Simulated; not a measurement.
# NaAg6YCs2, r2SCAN: a self-consistent calculation at fixed positions

Program: an electronic-structure code (development build), plane waves with its own PAW datasets. The cell is a known structure type with other elements put in, then strained and with its atoms displaced. It was generated, and needn't be a real material.

## Input

Lengths are in Å, energies in eV and positions fractional. Keys for the starting density, mixing and convergence are left out.

```yaml
crystal:
  lattice:
    - [0.105463, 5.300242, 5.467669]
    - [5.342599, -0.038186, 5.611318]
    - [5.131024, 5.232316, 0.173389]
  atoms:
    - { symbol: Na, position: [0.488452, 0.508202, 0.503585] }
    - { symbol: Ag, position: [0.73603, 0.250585, 0.272565] }
    - { symbol: Ag, position: [0.259012, 0.75855, 0.252167] }
    - { symbol: Ag, position: [0.243522, 0.749099, 0.761353] }
    - { symbol: Ag, position: [0.76607, 0.253013, 0.719544] }
    - { symbol: Ag, position: [0.233927, 0.285769, 0.725953] }
    - { symbol: Ag, position: [0.768196, 0.741283, 0.236268] }
    - { symbol: "Y", position: [0.005897, 0.00441, 0.019721] }
    - { symbol: Cs, position: [0.277196, 0.232441, 0.22514] }
    - { symbol: Cs, position: [0.735603, 0.751525, 0.755372] }
kpoints:
  mp_grid: { grid: [3, 3, 3], shift: [0.5, 0.0, 0.5] }
magnetization:
  spin_polarized: false
scf:
  occupations: { method: fermi_dirac }
  lower_state_search: "off"
hamiltonian:
  pseudopotentials: { kind: paw }
  xc: r2scan
basis:
  ecutwfc: 500
```

## Result

- Free energy: -62338.9536 eV per cell, -6233.8954 eV per atom (its zero depends on the PAW datasets)
- Energy extrapolated to zero smearing: -62338.9364 eV per cell
- Valence electrons: 152
- k-points at the start of the run: 14
- Spin: not polarised

Electrons near each atom are the smooth valence density's integral over a sphere (radii in Å: Na 1.40, Ag 1.40, Y 1.40, Cs 1.40). The spheres may overlap, only waves up to 11 Å⁻¹ are summed, and the values aren't ionic charges.

| Atom | Electrons |
|---|---|
| Na 1 | 8.66 |
| Ag 2 | 18.10 |
| Ag 3 | 18.11 |
| Ag 4 | 18.07 |
| Ag 5 | 18.03 |
| Ag 6 | 18.06 |
| Ag 7 | 18.05 |
| Y 8 | 9.04 |
| Cs 9 | 6.69 |
| Cs 10 | 6.69 |

Long-wave Fourier components of the smooth valence density, as its integral over the cell times exp(-iG·r), in electrons:

| h k l | d, Å | Re | Im |
|---|---|---|---|
| 0 1 0 | 6.276 | -2.75 | 0.58 |
| 1 1 1 | 6.212 | -3.61 | -1.49 |
| 1 0 0 | 6.054 | 2.61 | -0.96 |
| 0 0 1 | 5.949 | -3.91 | -1.07 |
| 1 1 0 | 5.445 | 37.0 | 0.90 |
| 1 0 1 | 5.285 | 36.4 | 0.74 |
| 0 1 1 | 5.176 | 36.6 | 3.14 |
| 1 2 1 | 3.869 | -6.90 | 0.35 |
| 2 1 1 | 3.805 | -6.61 | 2.44 |
| 0 1 -1 | 3.780 | -5.70 | 12.9 |
| 1 -1 0 | 3.736 | -7.91 | 1.65 |
| 1 1 2 | 3.660 | -6.66 | 5.55 |
| 1 0 -1 | 3.645 | -7.05 | -5.58 |
| 1 2 0 | 3.316 | 4.21 | -1.13 |

This state isn't known to be the ground state.
